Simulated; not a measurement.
# F12Br2Ir2, a composed functional: a self-consistent calculation at fixed positions

Program: an electronic-structure code (development build), plane waves with its own PAW datasets. The cell is a known structure type with other elements put in, then strained and with its atoms displaced. It was generated, and needn't be a real material.

## Input

Lengths are in Å, energies in eV and positions fractional. Keys for the starting density, mixing and convergence are left out.

```yaml
crystal:
  lattice:
    - [5.280028, -0.000469, -0.008197]
    - [-0.000505, 5.72902, -0.001202]
    - [-1.696808, -0.001618, 8.400208]
  atoms:
    - { symbol: F, position: [0.355533, 0.052886, 0.305563] }
    - { symbol: F, position: [0.646623, 0.556244, 0.719046] }
    - { symbol: F, position: [0.808873, 0.907885, 0.422655] }
    - { symbol: F, position: [0.162633, 0.389067, 0.572222] }
    - { symbol: F, position: [0.728672, 0.445903, 0.389627] }
    - { symbol: F, position: [0.251793, 0.958658, 0.622106] }
    - { symbol: F, position: [0.288253, 0.009423, 0.958523] }
    - { symbol: F, position: [0.727229, 0.501673, 0.054721] }
    - { symbol: F, position: [0.189424, 0.412155, 0.907024] }
    - { symbol: F, position: [0.795676, 0.923102, 0.077287] }
    - { symbol: Br, position: [0.442026, 0.250324, 0.669439] }
    - { symbol: Br, position: [0.548585, 0.750792, 0.326272] }
    - { symbol: Ir, position: [0.267961, 0.259783, 0.094394] }
    - { symbol: Ir, position: [0.748234, 0.741877, 0.916149] }
    - { symbol: F, position: [0.236339, 0.543943, 0.227272] }
    - { symbol: F, position: [0.771134, 0.053345, 0.778164] }
kpoints:
  mp_grid: { grid: [4, 3, 2], shift: [0.5, 0.0, 0.5] }
magnetization:
  spin_polarized: false
scf:
  occupations: { method: methfessel_paxton, width: 0.0601 }
  lower_state_search: "off"
hamiltonian:
  pseudopotentials: { kind: paw }
  xc:
    exchange: { pbe: { weight: 1.0, kappa: 0.64, mu: 0.1522 } }
    correlation: pbe
basis:
  ecutwfc: 420
```

## Result

- Free energy: -38738.2182 eV per cell, -2421.1386 eV per atom (its zero depends on the PAW datasets)
- Energy extrapolated to zero smearing: -38738.2159 eV per cell
- Valence electrons: 132
- k-points at the start of the run: 12
- Spin: not polarised

Electrons near each atom are the smooth valence density's integral over a sphere (radii in Å: F 0.96, Br 1.40, Ir 1.40). The spheres may overlap, only waves up to 11 Å⁻¹ are summed, and the values aren't ionic charges.

| Atom | Electrons |
|---|---|
| F 1 | 6.64 |
| F 2 | 6.68 |
| F 3 | 6.70 |
| F 4 | 6.68 |
| F 5 | 6.56 |
| F 6 | 6.57 |
| F 7 | 6.68 |
| F 8 | 6.70 |
| F 9 | 6.73 |
| F 10 | 6.82 |
| Br 11 | 6.54 |
| Br 12 | 6.66 |
| Ir 13 | 16.23 |
| Ir 14 | 16.62 |
| F 15 | 6.67 |
| F 16 | 6.62 |

Long-wave Fourier components of the smooth valence density, as its integral over the cell times exp(-iG·r), in electrons:

| h k l | d, Å | Re | Im |
|---|---|---|---|
| 0 0 1 | 8.398 | 21.6 | -0.46 |
| 0 1 0 | 5.729 | -0.82 | -2.11 |
| 1 0 0 | 5.174 | -10.6 | 0.56 |
| 1 0 -1 | 4.859 | 12.1 | -1.00 |
| 0 1 -1 | 4.734 | 0.75 | -1.07 |
| 0 1 1 | 4.732 | -3.76 | 3.66 |
| 0 0 2 | 4.199 | 8.99 | 1.12 |
| 1 0 1 | 4.058 | -7.81 | 3.47 |
| 1 -1 0 | 3.840 | 33.5 | -2.34 |
| 1 1 0 | 3.839 | -34.7 | -2.22 |
| 1 1 -1 | 3.706 | -20.7 | 0.54 |
| 1 -1 -1 | 3.706 | 18.1 | -1.69 |
| 1 0 -2 | 3.634 | 35.4 | 2.84 |
| 0 1 -2 | 3.387 | 19.7 | -3.08 |

This state isn't known to be the ground state.
